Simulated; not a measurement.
# KLaO2, r2SCAN: a self-consistent calculation at fixed positions

Program: an electronic-structure code (development build), plane waves with its own PAW datasets. The cell matches entry 1534369 of the Crystallography Open Database, at 0.979 times its volume per atom.

## Input

Lengths are in Å, energies in eV and positions fractional. Keys for the starting density, mixing and convergence are left out.

```yaml
crystal:
  lattice:
    - [3.673554, 0.0, 0.0]
    - [-1.836777, 3.181397, 0.0]
    - [-1.836777, 1.060466, 6.192093]
  atoms:
    - { symbol: K, position: [0.0, 0.0, 0.0] }
    - { symbol: La, position: [0.5, 0.5, 0.5] }
    - { symbol: O, position: [0.24, 0.76, 0.72] }
    - { symbol: O, position: [0.76, 0.24, 0.28] }
kpoints:
  mp_grid: { grid: [6, 6, 3], shift: [0.5, 0.5, 0.0] }
magnetization:
  spin_polarized: false
scf:
  occupations: { method: gaussian, width: 0.2888 }
  lower_state_search: "off"
hamiltonian:
  pseudopotentials: { kind: paw }
  xc: r2scan
basis:
  ecutwfc: 500
```

## Result

- Free energy: -8950.3312 eV per cell, -2237.5828 eV per atom (its zero depends on the PAW datasets)
- Energy extrapolated to zero smearing: -8950.3312 eV per cell
- Valence electrons: 32
- k-points at the start of the run: 33
- Spin: not polarised

Electrons near each atom are the smooth valence density's integral over a sphere (radii in Å: K 1.40, La 1.40, O 0.95). The spheres may overlap, only waves up to 11 Å⁻¹ are summed, and the values aren't ionic charges.

| Atom | Electrons |
|---|---|
| K 1 | 7.92 |
| La 2 | 8.21 |
| O 3 | 5.65 |
| O 4 | 5.65 |

Long-wave Fourier components of the smooth valence density, as its integral over the cell times exp(-iG·r), in electrons:

| h k l | d, Å | Re | Im |
|---|---|---|---|
| 0 0 1 | 6.192 | -2.87 | 0.00 |
| 0 1 0 | 3.136 | 1.56 | 0.00 |
| 1 0 0 | 3.136 | 1.56 | 0.00 |
| 1 -1 -1 | 3.136 | 1.56 | 0.00 |
| 0 0 2 | 3.096 | 0.74 | 0.00 |
| 0 1 1 | 3.010 | -0.04 | 0.00 |
| 1 0 -1 | 3.010 | -0.04 | 0.00 |
| 1 -1 0 | 3.010 | -0.04 | 0.00 |
| 0 1 -1 | 2.625 | 15.7 | 0.00 |
| 1 0 1 | 2.625 | 15.7 | 0.00 |
| 1 -1 -2 | 2.625 | 15.7 | 0.00 |
| 0 1 2 | 2.417 | 3.77 | 0.00 |
| 1 0 -2 | 2.417 | 3.77 | 0.00 |
| 1 -1 1 | 2.417 | 3.77 | 0.00 |

This state isn't known to be the ground state.
